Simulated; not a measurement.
# Bi2O6Al2, r2SCAN: a self-consistent calculation at fixed positions

Program: an electronic-structure code (development build), plane waves with its own PAW datasets. The cell is strained, with displaced atoms. It was generated, and needn't be a real material.

## Input

Lengths are in Å, energies in eV and positions fractional. Keys for the starting density, mixing and convergence are left out.

```yaml
crystal:
  lattice:
    - [2.854941, 4.732193, 0.006817]
    - [-2.687546, 4.635548, -0.008636]
    - [-0.042964, -3.123453, 4.585293]
  atoms:
    - { symbol: Bi, position: [0.982215, 0.022168, 0.014994] }
    - { symbol: Bi, position: [0.493031, 0.498815, 0.480724] }
    - { symbol: O, position: [0.506256, 0.436451, 0.90625] }
    - { symbol: O, position: [0.965573, 0.481347, 0.876302] }
    - { symbol: O, position: [0.435953, 0.961682, 0.86526] }
    - { symbol: O, position: [0.460972, 0.906426, 0.359113] }
    - { symbol: O, position: [0.915586, 0.985206, 0.363839] }
    - { symbol: O, position: [0.95925, 0.451139, 0.362872] }
    - { symbol: Al, position: [0.236456, 0.209027, 0.647427] }
    - { symbol: Al, position: [0.740682, 0.702869, 0.192682] }
kpoints:
  mp_grid: { grid: [4, 4, 4], shift: [0.5, 0.5, 0.5] }
magnetization:
  spin_polarized: false
scf:
  occupations: { method: gaussian, width: 0.152 }
  lower_state_search: "off"
hamiltonian:
  pseudopotentials: { kind: paw }
  xc: r2scan
basis:
  ecutwfc: 500
```

## Result

- Free energy: -29319.6458 eV per cell, -2931.9646 eV per atom (its zero depends on the PAW datasets)
- Energy extrapolated to zero smearing: -29319.6458 eV per cell
- Valence electrons: 72
- k-points at the start of the run: 32
- Spin: not polarised

Electrons near each atom are the smooth valence density's integral over a sphere (radii in Å: Bi 1.40, O 0.95, Al 1.40). The spheres may overlap, only waves up to 11 Å⁻¹ are summed, and the values aren't ionic charges.

| Atom | Electrons |
|---|---|
| Bi 1 | 12.64 |
| Bi 2 | 12.48 |
| O 3 | 5.75 |
| O 4 | 5.69 |
| O 5 | 5.73 |
| O 6 | 5.79 |
| O 7 | 5.79 |
| O 8 | 5.89 |
| Al 9 | 3.19 |
| Al 10 | 4.33 |

Long-wave Fourier components of the smooth valence density, as the integral over the cell of the density times exp(-iG·r), in electrons:

| h k l | d, Å | Re | Im |
|---|---|---|---|
| 0 0 1 | 4.585 | 1.30 | -3.90 |
| 1 0 0 | 4.575 | -0.48 | 2.79 |
| 0 1 0 | 4.437 | -0.48 | -1.12 |
| 1 1 -1 | 4.433 | 0.69 | 2.92 |
| 1 0 -1 | 3.951 | 8.15 | 6.03 |
| 0 1 -1 | 3.887 | 8.35 | 2.34 |
| 1 1 0 | 3.869 | 9.82 | -6.87 |
| 1 0 1 | 2.810 | 11.5 | -5.37 |
| 1 1 -2 | 2.772 | 11.7 | 7.69 |
| 1 -1 0 | 2.770 | 5.51 | 2.40 |
| 0 1 1 | 2.768 | 10.2 | -7.18 |
| 2 1 -1 | 2.761 | 6.60 | 1.74 |
| 1 2 -1 | 2.679 | 5.04 | -0.31 |
| 1 0 -2 | 2.387 | 0.08 | 2.83 |

This state isn't known to be the ground state.
